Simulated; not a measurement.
# ReF6K2, a composed functional: a self-consistent calculation at fixed positions

Program: an electronic-structure code (development build), plane waves with its own PAW datasets. The cell matches entry 2242480 of the Crystallography Open Database, at 0.977 times its volume per atom.

## Input

Lengths are in Å, energies in eV and positions fractional. Keys for the starting density, mixing and convergence are left out.

```yaml
crystal:
  lattice:
    - [2.894709, 5.01378, 0.0]
    - [-2.894709, 5.01378, 0.0]
    - [0.0, 0.0, 4.51126]
  atoms:
    - { symbol: Re, position: [0.0, 0.0, 0.0] }
    - { symbol: F, position: [0.3254, 0.8373, 0.2299] }
    - { symbol: F, position: [0.8373, 0.3254, 0.2299] }
    - { symbol: F, position: [0.8373, 0.8373, 0.2299] }
    - { symbol: F, position: [0.1627, 0.1627, 0.7701] }
    - { symbol: F, position: [0.1627, 0.6746, 0.7701] }
    - { symbol: F, position: [0.6746, 0.1627, 0.7701] }
    - { symbol: K, position: [0.3333, 0.3334, 0.2955] }
    - { symbol: K, position: [0.6667, 0.6666, 0.7045] }
kpoints:
  mp_grid: { grid: [4, 4, 4], shift: [0.0, 0.0, 0.5] }
magnetization:
  spin_polarized: false
scf:
  occupations: { method: fermi_dirac }
  lower_state_search: "off"
hamiltonian:
  pseudopotentials: { kind: paw }
  xc:
    exchange: { pbe: { weight: 1.0, kappa: 1.037, mu: 0.1313 } }
    correlation: pbesol
basis:
  ecutwfc: 420
```

## Result

- Free energy: -18604.0129 eV per cell, -2067.1125 eV per atom (its zero depends on the PAW datasets)
- Energy extrapolated to zero smearing: -18603.8188 eV per cell
- Valence electrons: 75
- k-points at the start of the run: 20
- Spin: not polarised

Electrons near each atom are the smooth valence density's integral over a sphere (radii in Å: Re 1.40, F 0.96, K 1.40). The spheres may overlap, only waves up to 11 Å⁻¹ are summed, and the values aren't ionic charges.

| Atom | Electrons |
|---|---|
| Re 1 | 14.45 |
| F 2 | 6.73 |
| F 3 | 6.73 |
| F 4 | 6.73 |
| F 5 | 6.73 |
| F 6 | 6.73 |
| F 7 | 6.73 |
| K 8 | 7.83 |
| K 9 | 7.83 |

Long-wave Fourier components of the smooth valence density, as its integral over the cell times exp(-iG·r), in electrons:

| h k l | d, Å | Re | Im |
|---|---|---|---|
| 0 1 0 | 5.014 | 12.2 | 0.00 |
| 1 1 0 | 5.014 | 12.2 | 0.00 |
| 1 0 0 | 5.014 | 12.2 | 0.00 |
| 0 0 1 | 4.511 | 12.0 | 0.00 |
| 0 1 1 | 3.354 | 11.5 | 0.00 |
| 0 1 -1 | 3.354 | 11.2 | 0.00 |
| 1 1 1 | 3.354 | 11.2 | 0.00 |
| 1 1 -1 | 3.354 | 11.5 | 0.00 |
| 1 0 1 | 3.354 | 11.5 | 0.00 |
| 1 0 -1 | 3.354 | 11.2 | 0.00 |
| 1 2 0 | 2.895 | 6.90 | 0.00 |
| 1 -1 0 | 2.895 | 6.90 | 0.00 |
| 2 1 0 | 2.895 | 6.90 | 0.00 |
| 0 2 0 | 2.507 | -12.2 | 0.00 |

This state isn't known to be the ground state.
